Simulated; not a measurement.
# CaHfO3, a composed functional: a self-consistent calculation at fixed positions

Program: an electronic-structure code (development build), plane waves with its own PAW datasets. The cell is a known structure type with other elements put in, then strained and with its atoms displaced. It was generated, and needn't be a real material.

## Input

Lengths are in Å, energies in eV and positions fractional. Keys for the starting density, mixing and convergence are left out.

```yaml
crystal:
  lattice:
    - [3.933643, -0.052049, -0.078214]
    - [-0.052049, 3.845256, -0.13246]
    - [-0.078214, -0.13246, 3.965684]
  atoms:
    - { symbol: Ca, position: [0.006874, 0.999927, 1.4e-05] }
    - { symbol: Hf, position: [0.482621, 0.510658, 0.502225] }
    - { symbol: O, position: [0.50385, 0.491875, 0.021217] }
    - { symbol: O, position: [0.004295, 0.50584, 0.508169] }
    - { symbol: O, position: [0.505817, 0.993554, 0.50288] }
kpoints:
  mp_grid: { grid: [5, 5, 5], shift: [0.5, 0.0, 0.5] }
magnetization:
  spin_polarized: false
scf:
  occupations: { method: fermi_dirac }
  lower_state_search: "off"
hamiltonian:
  pseudopotentials: { kind: paw }
  xc:
    exchange: { pbe: { weight: 1.0, kappa: 0.608, mu: 0.166 } }
    correlation: pbesol
basis:
  ecutwfc: 420
```

## Result

- Free energy: -19158.8626 eV per cell, -3831.7725 eV per atom (its zero depends on the PAW datasets)
- Energy extrapolated to zero smearing: -19158.8626 eV per cell
- Valence electrons: 54
- k-points at the start of the run: 63
- Spin: not polarised

Electrons near each atom are the smooth valence density's integral over a sphere (radii in Å: Ca 1.40, Hf 1.40, O 0.95). The spheres may overlap, only waves up to 11 Å⁻¹ are summed, and the values aren't ionic charges.

| Atom | Electrons |
|---|---|
| Ca 1 | 8.36 |
| Hf 2 | 25.53 |
| O 3 | 5.83 |
| O 4 | 5.85 |
| O 5 | 5.90 |

Long-wave Fourier components of the smooth valence density, as the integral over the cell of the density times exp(-iG·r), in electrons:

| h k l | d, Å | Re | Im |
|---|---|---|---|
| 0 0 1 | 3.956 | -18.6 | -0.05 |
| 1 0 0 | 3.930 | -18.4 | -2.31 |
| 0 1 0 | 3.837 | -18.3 | 1.47 |
| 0 1 -1 | 2.854 | 17.9 | -1.91 |
| 1 0 -1 | 2.847 | 17.7 | 1.17 |
| 1 -1 0 | 2.786 | 17.2 | 2.65 |
| 1 0 1 | 2.733 | 17.2 | 2.11 |
| 1 1 0 | 2.707 | 17.1 | 0.85 |
| 0 1 1 | 2.665 | 16.9 | -1.42 |
| 1 1 -1 | 2.318 | 1.09 | -0.36 |
| 1 -1 1 | 2.300 | 1.16 | -3.74 |
| 1 -1 -1 | 2.256 | 1.22 | -2.61 |
| 1 1 1 | 2.158 | 0.74 | -1.34 |
| 0 0 2 | 1.978 | 24.5 | -1.58 |

This state isn't known to be the ground state.
